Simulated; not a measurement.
# Mn2Sn2Pd6, a composed functional: a self-consistent calculation at fixed positions

Program: an electronic-structure code (development build), plane waves with its own PAW datasets. The cell is a known structure type with other elements put in, at an estimated volume. It was generated, and needn't be a real material.

## Input

Lengths are in Å, energies in eV and positions fractional. Keys for the starting density, mixing and convergence are left out.

```yaml
crystal:
  lattice:
    - [0.0, -3.303481, 4.819563]
    - [2.727371, -1.863979, -4.819563]
    - [3.531618, 1.863979, 4.819563]
  atoms:
    - { symbol: Mn, position: [0.6383, 0.3617, 0.0851] }
    - { symbol: Mn, position: [0.3617, 0.6383, 0.9149] }
    - { symbol: Sn, position: [0.8488, 0.1512, 0.4536] }
    - { symbol: Sn, position: [0.1512, 0.8488, 0.5464] }
    - { symbol: Pd, position: [0.04, 0.557, 0.744] }
    - { symbol: Pd, position: [0.443, 0.227, 0.744] }
    - { symbol: Pd, position: [0.773, 0.96, 0.744] }
    - { symbol: Pd, position: [0.96, 0.443, 0.256] }
    - { symbol: Pd, position: [0.557, 0.773, 0.256] }
    - { symbol: Pd, position: [0.227, 0.04, 0.256] }
kpoints:
  mp_grid: { grid: [4, 4, 4], shift: [0.0, 0.0, 0.0] }
magnetization:
  spin_polarized: false
scf:
  occupations: { method: methfessel_paxton, width: 0.0946 }
  lower_state_search: "off"
hamiltonian:
  pseudopotentials: { kind: paw }
  xc: { exchange: r2scan, correlation: pbe }
basis:
  ecutwfc: 500
```

## Result

- Free energy: -61781.1162 eV per cell, -6178.1116 eV per atom (its zero depends on the PAW datasets)
- Energy extrapolated to zero smearing: -61781.1157 eV per cell
- Valence electrons: 166
- k-points at the start of the run: 14
- Spin: not polarised

Electrons near each atom are the smooth valence density's integral over a sphere (radii in Å: Mn 1.40, Sn 1.40, Pd 1.40). The spheres may overlap, only waves up to 11 Å⁻¹ are summed, and the values aren't ionic charges.

| Atom | Electrons |
|---|---|
| Mn 1 | 14.87 |
| Mn 2 | 14.87 |
| Sn 3 | 13.72 |
| Sn 4 | 13.72 |
| Pd 5 | 17.88 |
| Pd 6 | 17.88 |
| Pd 7 | 17.88 |
| Pd 8 | 17.88 |
| Pd 9 | 17.88 |
| Pd 10 | 17.88 |

Long-wave Fourier components of the smooth valence density, as its integral over the cell times exp(-iG·r), in electrons:

| h k l | d, Å | Re | Im |
|---|---|---|---|
| 0 0 1 | 5.272 | -2.79 | 0.00 |
| 0 1 0 | 4.820 | 1.59 | 0.00 |
| 1 0 0 | 4.820 | 1.59 | 0.00 |
| 1 -1 1 | 4.820 | 1.59 | 0.00 |
| 1 0 1 | 4.262 | -22.2 | 0.00 |
| 0 1 -1 | 4.262 | -22.2 | 0.00 |
| 1 -1 0 | 4.262 | -22.2 | 0.00 |
| 1 -1 2 | 3.116 | -24.1 | 0.00 |
| 0 1 1 | 3.116 | -24.1 | 0.00 |
| 1 0 -1 | 3.116 | -24.1 | 0.00 |
| 1 1 0 | 2.921 | 4.17 | 0.00 |
| 2 -1 1 | 2.921 | 4.17 | 0.00 |
| 1 -2 1 | 2.921 | 4.17 | 0.00 |
| 1 0 2 | 2.682 | 4.31 | 0.00 |

This state isn't known to be the ground state.
